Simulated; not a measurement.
# Hg7Y7, r2SCAN: a self-consistent calculation at fixed positions

Program: an electronic-structure code (development build), plane waves with its own PAW datasets. The cell is a slab in vacuum. It was generated, and needn't be a real material.

## Input

Lengths are in Å, energies in eV and positions fractional. Keys for the starting density, mixing and convergence are left out.

```yaml
crystal:
  lattice:
    - [3.776539, 0.0, 0.0]
    - [-0.027099, 3.778859, 0.0]
    - [0.0, 0.0, 35.041358]
  atoms:
    - { symbol: Hg, position: [0.014692, 0.019627, 0.080934] }
    - { symbol: Hg, position: [0.946712, 0.001541, 0.188962] }
    - { symbol: Hg, position: [0.971275, 0.017643, 0.295532] }
    - { symbol: Hg, position: [0.997908, 0.981822, 0.405442] }
    - { symbol: Hg, position: [0.001937, 0.939594, 0.518542] }
    - { symbol: Hg, position: [0.996777, 0.964447, 0.617877] }
    - { symbol: Hg, position: [0.994937, 0.996688, 0.726529] }
    - { symbol: "Y", position: [0.513948, 0.499333, 0.025376] }
    - { symbol: "Y", position: [0.44709, 0.478685, 0.132579] }
    - { symbol: "Y", position: [0.495368, 0.482789, 0.242038] }
    - { symbol: "Y", position: [0.496166, 0.46807, 0.349999] }
    - { symbol: "Y", position: [0.466764, 0.515548, 0.450791] }
    - { symbol: "Y", position: [0.504223, 0.481437, 0.564102] }
    - { symbol: "Y", position: [0.525014, 0.475847, 0.670153] }
kpoints:
  mp_grid: { grid: [5, 5, 1], shift: [0.5, 0.5, 0.0] }
magnetization:
  spin_polarized: false
scf:
  occupations: { method: fermi_dirac }
  lower_state_search: "off"
hamiltonian:
  pseudopotentials: { kind: paw }
  xc: r2scan
basis:
  ecutwfc: 500
```

## Result

- Free energy: -123818.4589 eV per cell, -8844.1756 eV per atom (its zero depends on the PAW datasets)
- Energy extrapolated to zero smearing: -123818.2774 eV per cell
- Valence electrons: 217
- k-points at the start of the run: 13
- Spin: not polarised

Electrons near each atom are the smooth valence density's integral over a sphere (radii in Å: Hg 1.40, Y 1.40). The spheres may overlap, only waves up to 11 Å⁻¹ are summed, and the values aren't ionic charges.

| Atom | Electrons |
|---|---|
| Hg 1 | 18.69 |
| Hg 2 | 18.67 |
| Hg 3 | 18.68 |
| Hg 4 | 18.74 |
| Hg 5 | 18.67 |
| Hg 6 | 18.69 |
| Hg 7 | 18.53 |
| Y 8 | 8.66 |
| Y 9 | 8.72 |
| Y 10 | 8.71 |
| Y 11 | 8.71 |
| Y 12 | 8.73 |
| Y 13 | 8.76 |
| Y 14 | 8.72 |

Long-wave Fourier components of the smooth valence density, as its integral over the cell times exp(-iG·r), in electrons:

| h k l | d, Å | Re | Im |
|---|---|---|---|
| 0 0 1 | 35.041 | -48.1 | -42.0 |
| 0 0 2 | 17.521 | -5.41 | -46.8 |
| 0 0 3 | 11.681 | 13.3 | -16.4 |
| 0 0 4 | 8.760 | -1.04 | -3.02 |
| 0 0 5 | 7.008 | -7.84 | -2.78 |
| 0 0 6 | 5.840 | -15.8 | -17.4 |
| 0 0 7 | 5.006 | 5.90 | -7.70 |
| 0 0 8 | 4.380 | -4.73 | -7.13 |
| 0 0 9 | 3.893 | -30.8 | 45.1 |
| 0 1 0 | 3.779 | 56.6 | 3.12 |
| 1 0 0 | 3.776 | 57.4 | 4.86 |
| 0 1 1 | 3.757 | -22.1 | -15.8 |
| 0 1 -1 | 3.757 | -10.4 | -3.74 |
| 1 0 1 | 3.755 | -15.0 | -5.55 |

This state isn't known to be the ground state.
